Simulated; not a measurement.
# Se2Hg2, PBE: a self-consistent calculation at fixed positions

Program: an electronic-structure code (development build), plane waves with its own PAW datasets. The cell is strained, with displaced atoms. It was generated, and needn't be a real material.

## Input

Lengths are in Å, energies in eV and positions fractional. Keys for the starting density, mixing and convergence are left out.

```yaml
crystal:
  lattice:
    - [-3.059188, 0.035968, 2.974783]
    - [2.988555, 0.027759, 2.90415]
    - [-0.008208, 6.025723, 0.063727]
  atoms:
    - { symbol: Se, position: [0.048203, 0.520776, 0.298597] }
    - { symbol: Se, position: [0.513827, 0.054127, 0.749311] }
    - { symbol: Hg, position: [0.931723, 0.948264, 0.989653] }
    - { symbol: Hg, position: [0.544694, 0.504208, 0.558399] }
kpoints:
  mp_grid: { grid: [4, 4, 3], shift: [0.5, 0.0, 0.0] }
magnetization:
  spin_polarized: false
scf:
  occupations: { method: fermi_dirac }
  lower_state_search: "off"
hamiltonian:
  pseudopotentials: { kind: paw }
  xc: pbe
basis:
  ecutwfc: 420
```

## Result

- Free energy: -38564.1989 eV per cell, -9641.0497 eV per atom (its zero depends on the PAW datasets)
- Energy extrapolated to zero smearing: -38564.1983 eV per cell
- Valence electrons: 72
- k-points at the start of the run: 24
- Spin: not polarised

Electrons near each atom are the smooth valence density's integral over a sphere (radii in Å: Se 1.40, Hg 1.40). The spheres may overlap, only waves up to 11 Å⁻¹ are summed, and the values aren't ionic charges.

| Atom | Electrons |
|---|---|
| Se 1 | 15.01 |
| Se 2 | 15.56 |
| Hg 3 | 18.65 |
| Hg 4 | 18.94 |

Long-wave Fourier components of the smooth valence density, as its integral over the cell times exp(-iG·r), in electrons:

| h k l | d, Å | Re | Im |
|---|---|---|---|
| 0 0 1 | 6.025 | -3.24 | 7.99 |
| 1 0 0 | 4.265 | -1.29 | 8.02 |
| 0 1 0 | 4.165 | -1.42 | 2.70 |
| 1 0 1 | 3.510 | 15.6 | -23.5 |
| 1 0 -1 | 3.453 | 27.7 | 29.7 |
| 0 1 1 | 3.448 | 34.4 | 21.8 |
| 0 1 -1 | 3.405 | 24.3 | -14.5 |
| 1 -1 0 | 3.023 | 3.27 | -2.74 |
| 0 0 2 | 3.012 | 1.83 | -0.58 |
| 1 1 0 | 2.938 | 1.12 | 13.7 |
| 1 -1 1 | 2.705 | 9.23 | 7.75 |
| 1 -1 -1 | 2.700 | -1.06 | -1.03 |
| 1 1 1 | 2.663 | 1.45 | 13.4 |
| 1 1 -1 | 2.619 | 0.37 | 5.49 |

This state isn't known to be the ground state.
